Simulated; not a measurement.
# Li2PbSiS4, r2SCAN: a self-consistent calculation at fixed positions

Program: an electronic-structure code (development build), plane waves with its own PAW datasets. The cell is strained, with displaced atoms. It was generated, and needn't be a real material.

## Input

Lengths are in Å, energies in eV and positions fractional. Keys for the starting density, mixing and convergence are left out.

```yaml
crystal:
  lattice:
    - [-3.23852, 3.216821, 3.909595]
    - [3.204068, -3.21561, 3.879795]
    - [3.313948, 3.291038, -3.908583]
  atoms:
    - { symbol: Li, position: [0.741326, 0.242227, 0.496369] }
    - { symbol: Li, position: [0.243645, 0.74775, 0.494898] }
    - { symbol: Pb, position: [0.494896, 0.498969, 0.997831] }
    - { symbol: Si, position: [0.003281, 0.004796, 0.001429] }
    - { symbol: S, position: [0.335878, 0.341482, 0.37269] }
    - { symbol: S, position: [0.65634, 0.038332, 0.997453] }
    - { symbol: S, position: [0.963638, 0.962398, 0.612252] }
    - { symbol: S, position: [0.028262, 0.650545, 0.99656] }
kpoints:
  mp_grid: { grid: [4, 4, 4], shift: [0.0, 0.0, 0.0] }
magnetization:
  spin_polarized: false
scf:
  occupations: { method: tetrahedron }
  lower_state_search: "off"
hamiltonian:
  pseudopotentials: { kind: paw }
  xc: r2scan
basis:
  ecutwfc: 500
```

## Result

- Free energy: -16602.1326 eV per cell, -2075.2666 eV per atom (its zero depends on the PAW datasets)
- Valence electrons: 48
- k-points at the start of the run: 36
- Spin: not polarised

Electrons near each atom are the smooth valence density's integral over a sphere (radii in Å: Li 1.40, Pb 1.40, Si 1.40, S 1.32). The spheres may overlap, only waves up to 11 Å⁻¹ are summed, and the values aren't ionic charges.

| Atom | Electrons |
|---|---|
| Li 1 | 2.75 |
| Li 2 | 2.78 |
| Pb 3 | 11.75 |
| Si 4 | 4.10 |
| S 5 | 5.49 |
| S 6 | 5.46 |
| S 7 | 5.43 |
| S 8 | 5.45 |

Long-wave Fourier components of the smooth valence density, as its integral over the cell times exp(-iG·r), in electrons:

| h k l | d, Å | Re | Im |
|---|---|---|---|
| 1 0 -1 | 5.020 | -4.51 | 0.09 |
| 1 0 0 | 4.995 | -4.24 | -0.28 |
| 0 1 -1 | 4.992 | -4.78 | -0.18 |
| 0 1 0 | 4.976 | -4.48 | -0.28 |
| 0 0 1 | 4.659 | 10.3 | -0.14 |
| 1 -1 0 | 4.552 | 10.1 | 0.24 |
| 1 1 -1 | 3.895 | 1.20 | -0.06 |
| 1 -1 -1 | 3.258 | 4.08 | 0.27 |
| 1 -1 1 | 3.253 | 4.29 | 0.07 |
| 1 1 -2 | 2.997 | 11.9 | 8.82 |
| 1 1 0 | 2.979 | 11.2 | 8.96 |
| 2 0 -1 | 2.969 | 11.5 | -7.71 |
| 0 2 -1 | 2.950 | 11.4 | -8.43 |
| 1 0 -2 | 2.758 | -7.23 | 5.03 |

This state isn't known to be the ground state.
